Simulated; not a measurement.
# O2Sr2Cu2Se6, PBE: a self-consistent calculation at fixed positions

Program: an electronic-structure code (development build), plane waves with its own PAW datasets. The cell is a known structure type with other elements put in, then strained and with its atoms displaced. It was generated, and needn't be a real material.

## Input

Lengths are in Å, energies in eV and positions fractional. Keys for the starting density, mixing and convergence are left out.

```yaml
crystal:
  lattice:
    - [3.992913, -0.041805, 0.008384]
    - [2.06567, -6.697021, 0.002156]
    - [-0.02148, -0.003151, -10.345702]
  atoms:
    - { symbol: O, position: [0.008391, 0.986869, 0.99759] }
    - { symbol: O, position: [0.003616, 0.009459, 0.506142] }
    - { symbol: Sr, position: [0.759005, 0.498173, 0.750969] }
    - { symbol: Sr, position: [0.235545, 0.495966, 0.249737] }
    - { symbol: Cu, position: [0.473277, 0.048776, 0.74769] }
    - { symbol: Cu, position: [0.504967, 0.927584, 0.245615] }
    - { symbol: Se, position: [0.392321, 0.273496, 0.931147] }
    - { symbol: Se, position: [0.617927, 0.739085, 0.444816] }
    - { symbol: Se, position: [0.611861, 0.746126, 0.067303] }
    - { symbol: Se, position: [0.377629, 0.279524, 0.568157] }
    - { symbol: Se, position: [0.081992, 0.83752, 0.754707] }
    - { symbol: Se, position: [0.920449, 0.158339, 0.259169] }
kpoints:
  mp_grid: { grid: [5, 3, 2], shift: [0.5, 0.0, 0.5] }
magnetization:
  spin_polarized: false
scf:
  occupations: { method: fermi_dirac }
  lower_state_search: "off"
hamiltonian:
  pseudopotentials: { kind: paw }
  xc: pbe
basis:
  ecutwfc: 420
```

## Result

- Free energy: -54284.4661 eV per cell, -4523.7055 eV per atom (its zero depends on the PAW datasets)
- Energy extrapolated to zero smearing: -54284.2506 eV per cell
- Valence electrons: 166
- k-points at the start of the run: 15
- Spin: not polarised

Electrons near each atom are the smooth valence density's integral over a sphere (radii in Å: O 0.95, Sr 1.40, Cu 1.40, Se 1.40). The spheres may overlap, only waves up to 11 Å⁻¹ are summed, and the values aren't ionic charges.

| Atom | Electrons |
|---|---|
| O 1 | 5.20 |
| O 2 | 5.20 |
| Sr 3 | 8.09 |
| Sr 4 | 8.04 |
| Cu 5 | 18.52 |
| Cu 6 | 18.66 |
| Se 7 | 14.79 |
| Se 8 | 14.75 |
| Se 9 | 14.85 |
| Se 10 | 14.77 |
| Se 11 | 14.89 |
| Se 12 | 14.87 |

Long-wave Fourier components of the smooth valence density, as its integral over the cell times exp(-iG·r), in electrons:

| h k l | d, Å | Re | Im |
|---|---|---|---|
| 0 0 1 | 10.346 | -0.59 | 1.65 |
| 0 1 0 | 6.675 | 37.5 | 2.78 |
| 0 1 1 | 5.611 | 12.1 | 1.04 |
| 0 1 -1 | 5.607 | -10.1 | 2.22 |
| 0 0 2 | 5.173 | -27.5 | -0.63 |
| 0 1 2 | 4.090 | -22.3 | -0.66 |
| 0 1 -2 | 4.087 | -27.0 | 0.06 |
| 1 1 0 | 3.847 | -28.1 | -2.83 |
| 1 0 0 | 3.803 | -36.2 | -2.67 |
| 1 1 -1 | 3.610 | 24.9 | 1.69 |
| 1 1 1 | 3.601 | -24.5 | 1.13 |
| 1 0 -1 | 3.575 | -17.5 | 0.19 |
| 1 0 1 | 3.565 | 15.2 | -0.91 |
| 0 0 3 | 3.449 | -2.33 | 1.85 |

This state isn't known to be the ground state.
